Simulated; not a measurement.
# Pb2V6, PBEsol: a self-consistent calculation at fixed positions

Program: an electronic-structure code (development build), plane waves with its own PAW datasets. The cell matches entry 1523836 of the Crystallography Open Database, at 1.026 times its volume per atom.

## Input

Lengths are in Å, energies in eV and positions fractional. Keys for the starting density, mixing and convergence are left out.

```yaml
crystal:
  lattice:
    - [4.980063, 0.0, 0.0]
    - [0.0, 4.980063, 0.0]
    - [0.0, 0.0, 4.980063]
  atoms:
    - { symbol: Pb, position: [0.0, 0.0, 0.0] }
    - { symbol: Pb, position: [0.5, 0.5, 0.5] }
    - { symbol: V, position: [0.25, 0.0, 0.5] }
    - { symbol: V, position: [0.5, 0.75, 0.0] }
    - { symbol: V, position: [0.75, 0.0, 0.5] }
    - { symbol: V, position: [0.5, 0.25, 0.0] }
    - { symbol: V, position: [0.0, 0.5, 0.75] }
    - { symbol: V, position: [0.0, 0.5, 0.25] }
kpoints:
  mp_grid: { grid: [4, 4, 4], shift: [0.5, 0.5, 0.5] }
magnetization:
  spin_polarized: false
scf:
  occupations: { method: fermi_dirac }
  lower_state_search: "off"
hamiltonian:
  pseudopotentials: { kind: paw }
  xc: pbesol
basis:
  ecutwfc: 420
```

## Result

- Free energy: -40820.1839 eV per cell, -5102.5230 eV per atom (its zero depends on the PAW datasets)
- Energy extrapolated to zero smearing: -40820.0076 eV per cell
- Valence electrons: 106
- k-points at the start of the run: 4
- Spin: not polarised

Electrons near each atom are the smooth valence density's integral over a sphere (radii in Å: Pb 1.40, V 1.40). The spheres may overlap, only waves up to 11 Å⁻¹ are summed, and the values aren't ionic charges.

| Atom | Electrons |
|---|---|
| Pb 1 | 12.55 |
| Pb 2 | 12.55 |
| V 3 | 12.33 |
| V 4 | 12.33 |
| V 5 | 12.33 |
| V 6 | 12.33 |
| V 7 | 12.33 |
| V 8 | 12.33 |

Long-wave Fourier components of the smooth valence density, as its integral over the cell times exp(-iG·r), in electrons:

| h k l | d, Å | Re | Im |
|---|---|---|---|
| 0 1 1 | 3.521 | -1.21 | 0.00 |
| 0 1 -1 | 3.521 | -1.21 | 0.00 |
| 1 0 1 | 3.521 | -1.21 | 0.00 |
| 1 0 -1 | 3.521 | -1.21 | 0.00 |
| 1 1 0 | 3.521 | -1.21 | 0.00 |
| 1 -1 0 | 3.521 | -1.21 | 0.00 |
| 0 0 2 | 2.490 | 26.4 | 0.00 |
| 0 2 0 | 2.490 | 26.4 | 0.00 |
| 2 0 0 | 2.490 | 26.4 | 0.00 |
| 0 1 2 | 2.227 | 25.4 | 0.00 |
| 0 1 -2 | 2.227 | 25.4 | 0.00 |
| 0 2 1 | 2.227 | -25.4 | 0.00 |
| 0 2 -1 | 2.227 | -25.4 | 0.00 |
| 1 0 2 | 2.227 | -25.4 | 0.00 |

This state isn't known to be the ground state.
